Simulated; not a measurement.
# Ba2Al2Ge2H2, PBEsol with spin-orbit coupling: a self-consistent calculation at fixed positions

Program: an electronic-structure code (development build), plane waves with its own PAW datasets. The cell is strained, with displaced atoms. It was generated, and needn't be a real material.

## Input

Lengths are in Å, energies in eV and positions fractional. Keys for the starting density, mixing and convergence are left out.

```yaml
crystal:
  lattice:
    - [2.111984, 3.658819, -4.989781]
    - [-2.235165, 3.900838, 0.123284]
    - [2.020032, 3.947531, 5.159754]
  atoms:
    - { symbol: Ba, position: [0.006864, 0.991273, 0.996866] }
    - { symbol: Ba, position: [0.512523, 0.971218, 0.519015] }
    - { symbol: Al, position: [0.064726, 0.6748, 0.601715] }
    - { symbol: Al, position: [0.57512, 0.667994, 0.109378] }
    - { symbol: Ge, position: [0.430899, 0.371532, 0.881852] }
    - { symbol: Ge, position: [0.944922, 0.315897, 0.398047] }
    - { symbol: H, position: [0.391716, 0.658735, 0.271926] }
    - { symbol: H, position: [0.894173, 0.652497, 0.772214] }
kpoints:
  mp_grid: { grid: [3, 5, 3], shift: [0.5, 0.5, 0.5] }
magnetization:
  noncollinear: true
  spin_orbit: true
scf:
  occupations: { method: fermi_dirac }
hamiltonian:
  pseudopotentials: { kind: paw_fr }
  xc: pbesol
basis:
  ecutwfc: 420
```

## Result

- Free energy: -21326.2365 eV per cell, -2665.7796 eV per atom (its zero depends on the PAW datasets)
- Energy extrapolated to zero smearing: -21326.2348 eV per cell
- Valence electrons: 56
- k-points at the start of the run: 23
- Spin: spinor wavefunctions, with every site's spin moment under 0.01 μB

Electrons near each atom are the smooth valence density's integral over a sphere (radii in Å: Ba 1.40, Al 1.40, Ge 1.40, H 0.66). The spheres may overlap, only waves up to 11 Å⁻¹ are summed, and the values aren't ionic charges.

| Atom | Electrons |
|---|---|
| Ba 1 | 7.40 |
| Ba 2 | 7.42 |
| Al 3 | 2.23 |
| Al 4 | 2.13 |
| Ge 5 | 13.03 |
| Ge 6 | 13.05 |
| H 7 | 0.66 |
| H 8 | 0.68 |

Long-wave Fourier components of the smooth valence density, as its integral over the cell times exp(-iG·r), in electrons:

| h k l | d, Å | Re | Im |
|---|---|---|---|
| 0 0 1 | 5.995 | -0.82 | 1.94 |
| 1 0 0 | 5.924 | 0.48 | -0.67 |
| 1 0 -1 | 5.069 | -12.0 | 5.05 |
| 0 1 1 | 4.194 | -2.82 | -0.25 |
| 1 1 0 | 4.022 | 2.88 | -1.08 |
| 1 1 1 | 3.845 | -2.45 | 16.3 |
| 0 1 0 | 3.824 | -4.26 | -13.7 |
| 1 0 1 | 3.683 | -2.54 | -17.0 |
| 0 1 2 | 3.147 | 23.1 | -14.5 |
| 1 -1 -1 | 3.115 | 11.6 | -18.9 |
| 1 0 -2 | 3.086 | 1.00 | -0.24 |
| 2 0 -1 | 3.057 | -0.10 | 0.40 |
| 0 0 2 | 2.997 | 9.07 | 17.7 |
| 1 1 -1 | 2.993 | 22.4 | 13.4 |

This state isn't known to be the ground state.
